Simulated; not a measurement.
# TeHf, a composed functional: a self-consistent calculation at fixed positions

Program: an electronic-structure code (development build), plane waves with its own PAW datasets. The cell is a known structure type with other elements put in, at an estimated volume. It was generated, and needn't be a real material.

## Input

Lengths are in Å, energies in eV and positions fractional. Keys for the starting density, mixing and convergence are left out.

```yaml
crystal:
  lattice:
    - [0.0, 2.893981, 2.893981]
    - [2.893981, 0.0, 2.893981]
    - [2.893981, 2.893981, 0.0]
  atoms:
    - { symbol: Te, position: [0.5, 0.5, 0.5] }
    - { symbol: Hf, position: [0.0, 0.0, 0.0] }
kpoints:
  mp_grid: { grid: [5, 5, 5], shift: [0.0, 0.0, 0.0] }
magnetization:
  spin_polarized: false
scf:
  occupations: { method: fermi_dirac }
  lower_state_search: "off"
hamiltonian:
  pseudopotentials: { kind: paw }
  xc: { exchange: { b88: 0.33, pbe: 0.67 }, correlation: lda }
basis:
  ecutwfc: 420
```

## Result

- Free energy: -22863.2492 eV per cell, -11431.6246 eV per atom (its zero depends on the PAW datasets)
- Energy extrapolated to zero smearing: -22863.2242 eV per cell
- Valence electrons: 42
- k-points at the start of the run: 10
- Spin: not polarised

Electrons near each atom are the smooth valence density's integral over a sphere (radii in Å: Te 1.40, Hf 1.40). The spheres may overlap, only waves up to 11 Å⁻¹ are summed, and the values aren't ionic charges.

| Atom | Electrons |
|---|---|
| Te 1 | 14.44 |
| Hf 2 | 24.02 |

Long-wave Fourier components of the smooth valence density, as its integral over the cell times exp(-iG·r), in electrons:

| h k l | d, Å | Re | Im |
|---|---|---|---|
| 0 0 1 | 3.342 | 8.27 | 0.00 |
| 0 1 0 | 3.342 | 8.27 | 0.00 |
| 1 0 0 | 3.342 | 8.27 | 0.00 |
| 1 1 1 | 3.342 | 8.27 | 0.00 |
| 0 1 1 | 2.894 | 26.1 | 0.00 |
| 1 0 1 | 2.894 | 26.1 | 0.00 |
| 1 1 0 | 2.894 | 26.1 | 0.00 |
| 0 1 -1 | 2.046 | 18.6 | 0.00 |
| 1 0 -1 | 2.046 | 18.6 | 0.00 |
| 1 1 2 | 2.046 | 18.6 | 0.00 |
| 1 2 1 | 2.046 | 18.6 | 0.00 |
| 1 -1 0 | 2.046 | 18.6 | 0.00 |
| 2 1 1 | 2.046 | 18.6 | 0.00 |
| 0 1 2 | 1.745 | 5.28 | 0.00 |

This state isn't known to be the ground state.
